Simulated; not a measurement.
# TiS4Mo2, a composed functional: a self-consistent calculation at fixed positions

Program: an electronic-structure code (development build), plane waves with its own PAW datasets. The cell is a known structure type with other elements put in, at an estimated volume. It was generated, and needn't be a real material.

## Input

Lengths are in Å, energies in eV and positions fractional. Keys for the starting density, mixing and convergence are left out.

```yaml
crystal:
  lattice:
    - [0.0, 3.34811098, 0.0]
    - [3.77485516, -1.67405599, 5.27413872]
    - [2.91268272, 0.0, -5.27413872]
  atoms:
    - { symbol: Ti, position: [0.0, 0.0, 0.0] }
    - { symbol: S, position: [0.3622, 0.7244, 0.0228] }
    - { symbol: S, position: [0.6378, 0.2756, 0.9772] }
    - { symbol: S, position: [0.1045, 0.209, 0.4411] }
    - { symbol: S, position: [0.8955, 0.791, 0.5589] }
    - { symbol: Mo, position: [0.2569, 0.5138, 0.3095] }
    - { symbol: Mo, position: [0.7431, 0.4862, 0.6905] }
kpoints:
  mp_grid: { grid: [6, 3, 4], shift: [0.5, 0.5, 0.0] }
magnetization:
  spin_polarized: false
scf:
  occupations: { method: fermi_dirac, width: 0.0111 }
  lower_state_search: "off"
hamiltonian:
  pseudopotentials: { kind: paw }
  xc: { exchange: pbe, correlation: pbe }
basis:
  ecutwfc: 420
```

## Result

- Free energy: -16026.0509 eV per cell, -2289.4358 eV per atom (its zero depends on the PAW datasets)
- Energy extrapolated to zero smearing: -16026.0494 eV per cell
- Valence electrons: 64
- k-points at the start of the run: 36
- Spin: not polarised

Electrons near each atom are the smooth valence density's integral over a sphere (radii in Å: Ti 1.40, S 1.32, Mo 1.40). The spheres may overlap, only waves up to 11 Å⁻¹ are summed, and the values aren't ionic charges.

| Atom | Electrons |
|---|---|
| Ti 1 | 11.13 |
| S 2 | 5.50 |
| S 3 | 5.50 |
| S 4 | 5.56 |
| S 5 | 5.56 |
| Mo 6 | 12.74 |
| Mo 7 | 12.74 |

Long-wave Fourier components of the smooth valence density, as its integral over the cell times exp(-iG·r), in electrons:

| h k l | d, Å | Re | Im |
|---|---|---|---|
| 0 1 0 | 5.854 | -12.2 | 0.00 |
| 0 0 1 | 5.438 | 2.16 | 0.00 |
| 0 1 -1 | 5.274 | 14.7 | 0.00 |
| 0 1 1 | 3.333 | 11.8 | 0.00 |
| 0 2 -1 | 3.220 | 4.80 | 0.00 |
| 1 0 0 | 3.219 | 7.79 | 0.00 |
| 1 -1 0 | 3.219 | 7.79 | 0.00 |
| 0 1 -2 | 3.010 | 14.7 | 0.00 |
| 0 2 0 | 2.927 | 12.7 | 0.00 |
| 1 -1 1 | 2.926 | 16.1 | 0.00 |
| 1 0 -1 | 2.926 | 16.1 | 0.00 |
| 0 0 2 | 2.719 | 4.05 | 0.00 |
| 0 2 -2 | 2.637 | -11.8 | 0.00 |
| 1 0 1 | 2.637 | -12.4 | 0.00 |

This state isn't known to be the ground state.
